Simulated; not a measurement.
# Au4Y8, a composed functional: a self-consistent calculation at fixed positions

Program: an electronic-structure code (development build), plane waves with its own PAW datasets. The cell is strained, with displaced atoms. It was generated, and needn't be a real material.

## Input

Lengths are in Å, energies in eV and positions fractional. Keys for the starting density, mixing and convergence are left out.

```yaml
crystal:
  lattice:
    - [7.100568, -0.032189, 0.008639]
    - [-0.022317, 4.873599, -0.005487]
    - [0.010816, -0.009908, 8.855924]
  atoms:
    - { symbol: Au, position: [0.237616, 0.222993, 0.393497] }
    - { symbol: Au, position: [0.256543, 0.768104, 0.89763] }
    - { symbol: Au, position: [0.73762, 0.20475, 0.106409] }
    - { symbol: Au, position: [0.807377, 0.794874, 0.588614] }
    - { symbol: "Y", position: [0.163197, 0.241691, 0.059918] }
    - { symbol: "Y", position: [0.351738, 0.74831, 0.566619] }
    - { symbol: "Y", position: [0.611938, 0.258198, 0.414348] }
    - { symbol: "Y", position: [0.898359, 0.678006, 0.931956] }
    - { symbol: "Y", position: [0.9939, 0.226851, 0.674822] }
    - { symbol: "Y", position: [0.469888, 0.668255, 0.181141] }
    - { symbol: "Y", position: [0.531396, 0.288626, 0.818645] }
    - { symbol: "Y", position: [0.974085, 0.774508, 0.316177] }
kpoints:
  mp_grid: { grid: [3, 4, 2], shift: [0.0, 0.0, 0.5] }
magnetization:
  spin_polarized: false
scf:
  occupations: { method: gaussian, width: 0.0437 }
  lower_state_search: "off"
hamiltonian:
  pseudopotentials: { kind: paw }
  xc: { exchange: { b88: 0.85, pbe: 0.15 }, correlation: vwn5 }
basis:
  ecutwfc: 420
```

## Result

- Free energy: -84354.6866 eV per cell, -7029.5572 eV per atom (its zero depends on the PAW datasets)
- Energy extrapolated to zero smearing: -84354.6808 eV per cell
- Valence electrons: 164
- k-points at the start of the run: 12
- Spin: not polarised

Electrons near each atom are the smooth valence density's integral over a sphere (radii in Å: Au 1.40, Y 1.40). The spheres may overlap, only waves up to 11 Å⁻¹ are summed, and the values aren't ionic charges.

| Atom | Electrons |
|---|---|
| Au 1 | 18.06 |
| Au 2 | 18.09 |
| Au 3 | 17.98 |
| Au 4 | 18.05 |
| Y 5 | 9.03 |
| Y 6 | 8.94 |
| Y 7 | 9.06 |
| Y 8 | 9.08 |
| Y 9 | 8.98 |
| Y 10 | 8.92 |
| Y 11 | 8.87 |
| Y 12 | 8.92 |

Long-wave Fourier components of the smooth valence density, as its integral over the cell times exp(-iG·r), in electrons:

| h k l | d, Å | Re | Im |
|---|---|---|---|
| 0 0 1 | 8.856 | -0.40 | -2.84 |
| 1 0 0 | 7.100 | 5.30 | -3.05 |
| 1 0 1 | 5.546 | -0.55 | 3.29 |
| 1 0 -1 | 5.533 | -1.64 | -6.89 |
| 0 1 0 | 4.873 | 6.28 | -1.49 |
| 0 0 2 | 4.428 | 17.8 | 1.94 |
| 0 1 -1 | 4.274 | 15.0 | -0.53 |
| 0 1 1 | 4.266 | -27.4 | -1.83 |
| 1 -1 0 | 4.035 | 3.36 | -5.52 |
| 1 1 0 | 4.001 | 9.34 | 9.40 |
| 1 0 2 | 3.761 | 38.1 | -5.32 |
| 1 0 -2 | 3.753 | -31.9 | 1.11 |
| 1 -1 1 | 3.676 | -27.8 | -4.97 |
| 1 -1 -1 | 3.667 | -31.3 | 6.27 |

This state isn't known to be the ground state.
